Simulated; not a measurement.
# Pt4W4, a composed functional: a self-consistent calculation at fixed positions

Program: an electronic-structure code (development build), plane waves with its own PAW datasets. The cell is a known structure type with other elements put in, at an estimated volume. It was generated, and needn't be a real material.

## Input

Lengths are in Å, energies in eV and positions fractional. Keys for the starting density, mixing and convergence are left out.

```yaml
crystal:
  lattice:
    - [6.45828173, 0.0, 0.0]
    - [0.0, 4.0723973, 0.0]
    - [0.0, 0.0, 5.21722919]
  atoms:
    - { symbol: Pt, position: [0.03, 0.25, 0.63] }
    - { symbol: Pt, position: [0.47, 0.75, 0.13] }
    - { symbol: Pt, position: [0.53, 0.25, 0.87] }
    - { symbol: Pt, position: [0.97, 0.75, 0.37] }
    - { symbol: W, position: [0.18, 0.25, 0.124] }
    - { symbol: W, position: [0.32, 0.75, 0.624] }
    - { symbol: W, position: [0.68, 0.25, 0.376] }
    - { symbol: W, position: [0.82, 0.75, 0.876] }
kpoints:
  mp_grid: { grid: [3, 5, 4], shift: [0.5, 0.0, 0.5] }
magnetization:
  spin_polarized: false
scf:
  occupations: { method: fermi_dirac, width: 0.1406 }
  lower_state_search: "off"
hamiltonian:
  pseudopotentials: { kind: paw }
  xc: { exchange: rpbe, correlation: lda }
basis:
  ecutwfc: 420
```

## Result

- Free energy: -92442.2194 eV per cell, -11555.2774 eV per atom (its zero depends on the PAW datasets)
- Energy extrapolated to zero smearing: -92441.9480 eV per cell
- Valence electrons: 128
- k-points at the start of the run: 12
- Spin: not polarised

Electrons near each atom are the smooth valence density's integral over a sphere (radii in Å: Pt 1.40, W 1.40). The spheres may overlap, only waves up to 11 Å⁻¹ are summed, and the values aren't ionic charges.

| Atom | Electrons |
|---|---|
| Pt 1 | 17.49 |
| Pt 2 | 17.49 |
| Pt 3 | 17.49 |
| Pt 4 | 17.49 |
| W 5 | 12.27 |
| W 6 | 12.27 |
| W 7 | 12.27 |
| W 8 | 12.27 |

Long-wave Fourier components of the smooth valence density, as its integral over the cell times exp(-iG·r), in electrons:

| h k l | d, Å | Re | Im |
|---|---|---|---|
| 1 0 1 | 4.058 | -24.6 | 0.00 |
| 1 0 -1 | 4.058 | -24.6 | 0.00 |
| 2 0 0 | 3.229 | 22.8 | 0.00 |
| 0 1 1 | 3.210 | 11.6 | 0.00 |
| 0 1 -1 | 3.210 | -11.6 | 0.00 |
| 1 1 1 | 2.875 | -12.5 | 0.00 |
| 1 1 -1 | 2.875 | -12.5 | 0.00 |
| 1 -1 1 | 2.875 | 12.5 | 0.00 |
| 1 -1 -1 | 2.875 | 12.5 | 0.00 |
| 2 0 1 | 2.746 | -3.55 | 0.00 |
| 2 0 -1 | 2.746 | 3.55 | 0.00 |
| 0 0 2 | 2.609 | -2.08 | 0.00 |
| 2 1 0 | 2.530 | -31.2 | 0.00 |
| 2 -1 0 | 2.530 | 31.2 | 0.00 |

This state isn't known to be the ground state.
